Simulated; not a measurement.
# Si2Os2Nd, PBE +U: a self-consistent calculation at fixed positions

Program: an electronic-structure code (development build), plane waves with its own PAW datasets. The cell is strained, with displaced atoms. It was generated, and needn't be a real material.

## Input

Lengths are in Å, energies in eV and positions fractional. Keys for the starting density, mixing and convergence are left out.

```yaml
crystal:
  lattice:
    - [0.01528, 4.085387, 0.016417]
    - [4.088197, 0.01528, 0.014541]
    - [2.034489, 2.030858, -4.807778]
  atoms:
    - { symbol: Si, position: [0.377579, 0.387106, 0.19892] }
    - { symbol: Si, position: [0.554671, 0.693989, 0.751537] }
    - { symbol: Os, position: [0.825948, 0.237083, 0.463678], spin: 2.0 }
    - { symbol: Os, position: [0.249765, 0.863317, 0.461028], spin: 2.0 }
    - { symbol: Nd, position: [0.928389, 0.982205, 0.03852], spin: 3.0 }
kpoints:
  mp_grid: { grid: [5, 5, 4], shift: [0.5, 0.0, 0.0] }
magnetization:
  spin_polarized: true
scf:
  occupations: { method: cold, width: 0.0136 }
hamiltonian:
  pseudopotentials: { kind: paw }
  xc: pbe
  hubbard:
    projectors: all-electron-ortho-atomic
    sites: [{ species: Nd, l: f, u: 8.19, j: 0.42 }]
basis:
  ecutwfc: 420
```

## Result

- Free energy: -31369.6377 eV per cell, -6273.9275 eV per atom (its zero depends on the PAW datasets)
- Energy extrapolated to zero smearing: -31369.6376 eV per cell
- Valence electrons: 54
- k-points at the start of the run: 51
- Spin: collinear
- Total spin moment of the cell: about 2.9 μB

Electrons near each atom are the smooth valence density's integral over a sphere (radii in Å: Si 1.40, Os 1.40, Nd 1.40). The spheres may overlap, only waves up to 11 Å⁻¹ are summed, and the values aren't ionic charges. The spin moments are the program's own, from other spheres that don't overlap.

| Atom | Electrons | Spin moment, μB |
|---|---|---|
| Si 1 | 4.99 | -0.01 |
| Si 2 | 4.25 | -0.01 |
| Os 3 | 15.56 | -0.05 |
| Os 4 | 15.62 | -0.04 |
| Nd 5 | 11.73 | 2.97 |

Eigenvalues of the Hubbard occupation matrices (spin up; spin down):

- Nd 5 4f: 0.01 0.01 0.01 0.01 1.00 1.00 1.00; 0.00 0.01 0.01 0.01 0.01 0.01 0.01

Long-wave Fourier components of the smooth valence density, as its integral over the cell times exp(-iG·r), in electrons:

| h k l | d, Å | Re | Im |
|---|---|---|---|
| 0 0 1 | 4.823 | -14.1 | -8.31 |
| 0 1 0 | 3.774 | 14.5 | -1.24 |
| 1 0 0 | 3.773 | 9.61 | 1.73 |
| 0 1 1 | 3.754 | -3.42 | -0.10 |
| 1 0 1 | 3.751 | 0.49 | 0.89 |
| 1 1 1 | 2.901 | -8.67 | 7.71 |
| 1 -1 0 | 2.879 | -6.57 | 1.84 |
| 1 0 -1 | 2.537 | 1.33 | 4.88 |
| 0 1 -1 | 2.536 | 0.51 | 4.56 |
| 0 1 2 | 2.519 | 10.4 | -0.86 |
| 1 0 2 | 2.517 | 9.30 | 1.12 |
| 1 1 0 | 2.498 | 16.4 | -5.00 |
| 1 1 2 | 2.474 | 19.5 | -0.73 |
| 1 -1 -1 | 2.473 | 16.1 | 0.93 |

This state isn't known to be the ground state. An open f shell has many self-consistent states, and a run often ends in a higher one.
